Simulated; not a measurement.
# Pd2Co2O4, r2SCAN: a self-consistent calculation at fixed positions

Program: an electronic-structure code (development build), plane waves with its own PAW datasets. The cell is disordered. It was generated, and needn't be a real material.

## Input

Lengths are in Å, energies in eV and positions fractional. Keys for the starting density, mixing and convergence are left out.

```yaml
crystal:
  lattice:
    - [3.804576, 0.392389, -0.2891]
    - [-0.561963, 5.006477, 0.242412]
    - [-0.491379, -0.04769, 4.400179]
  atoms:
    - { symbol: Pd, position: [0.45701, 0.252355, 0.98478] }
    - { symbol: Pd, position: [0.162017, 0.691564, 0.719086] }
    - { symbol: Co, position: [0.252609, 0.127574, 0.453209] }
    - { symbol: Co, position: [0.475945, 0.680081, 0.277662] }
    - { symbol: O, position: [0.771688, 0.923189, 0.918039] }
    - { symbol: O, position: [0.765536, 0.986203, 0.49371] }
    - { symbol: O, position: [0.755205, 0.593793, 0.949408] }
    - { symbol: O, position: [0.997105, 0.479627, 0.289971] }
kpoints:
  mp_grid: { grid: [5, 4, 4], shift: [0.5, 0.0, 0.5] }
magnetization:
  spin_polarized: false
scf:
  occupations: { method: fermi_dirac }
  lower_state_search: "off"
hamiltonian:
  pseudopotentials: { kind: paw }
  xc: r2scan
total_charge: -1
basis:
  ecutwfc: 500
```

## Result

- Free energy: -26477.5019 eV per cell, -3309.6877 eV per atom (its zero depends on the PAW datasets)
- Energy extrapolated to zero smearing: -26477.3350 eV per cell
- Valence electrons: 95
- k-points at the start of the run: 40
- Spin: not polarised

Electrons near each atom are the smooth valence density's integral over a sphere (radii in Å: Pd 1.40, Co 1.39, O 0.95). The spheres may overlap, only waves up to 11 Å⁻¹ are summed, and the values aren't ionic charges.

| Atom | Electrons |
|---|---|
| Pd 1 | 17.63 |
| Pd 2 | 17.69 |
| Co 3 | 16.96 |
| Co 4 | 16.95 |
| O 5 | 5.58 |
| O 6 | 5.63 |
| O 7 | 5.69 |
| O 8 | 5.63 |

Long-wave Fourier components of the smooth valence density, as its integral over the cell times exp(-iG·r), in electrons:

| h k l | d, Å | Re | Im |
|---|---|---|---|
| 0 1 0 | 5.037 | -1.22 | 6.96 |
| 0 0 1 | 4.346 | -1.95 | -4.01 |
| 1 0 0 | 3.769 | -13.7 | -16.5 |
| 0 1 1 | 3.371 | -14.4 | -0.31 |
| 0 1 -1 | 3.215 | -6.93 | -7.03 |
| 1 0 -1 | 3.151 | -12.7 | 1.31 |
| 1 -1 0 | 3.023 | 5.54 | -5.48 |
| 1 1 0 | 3.013 | -6.22 | 5.84 |
| 1 -1 -1 | 2.718 | -11.0 | 1.88 |
| 1 1 -1 | 2.628 | 23.1 | 9.81 |
| 1 0 1 | 2.617 | -8.66 | 25.7 |
| 0 2 0 | 2.519 | -13.8 | -25.2 |
| 1 1 1 | 2.348 | -19.2 | 16.7 |
| 1 -1 1 | 2.297 | 10.6 | -15.3 |

This state isn't known to be the ground state.
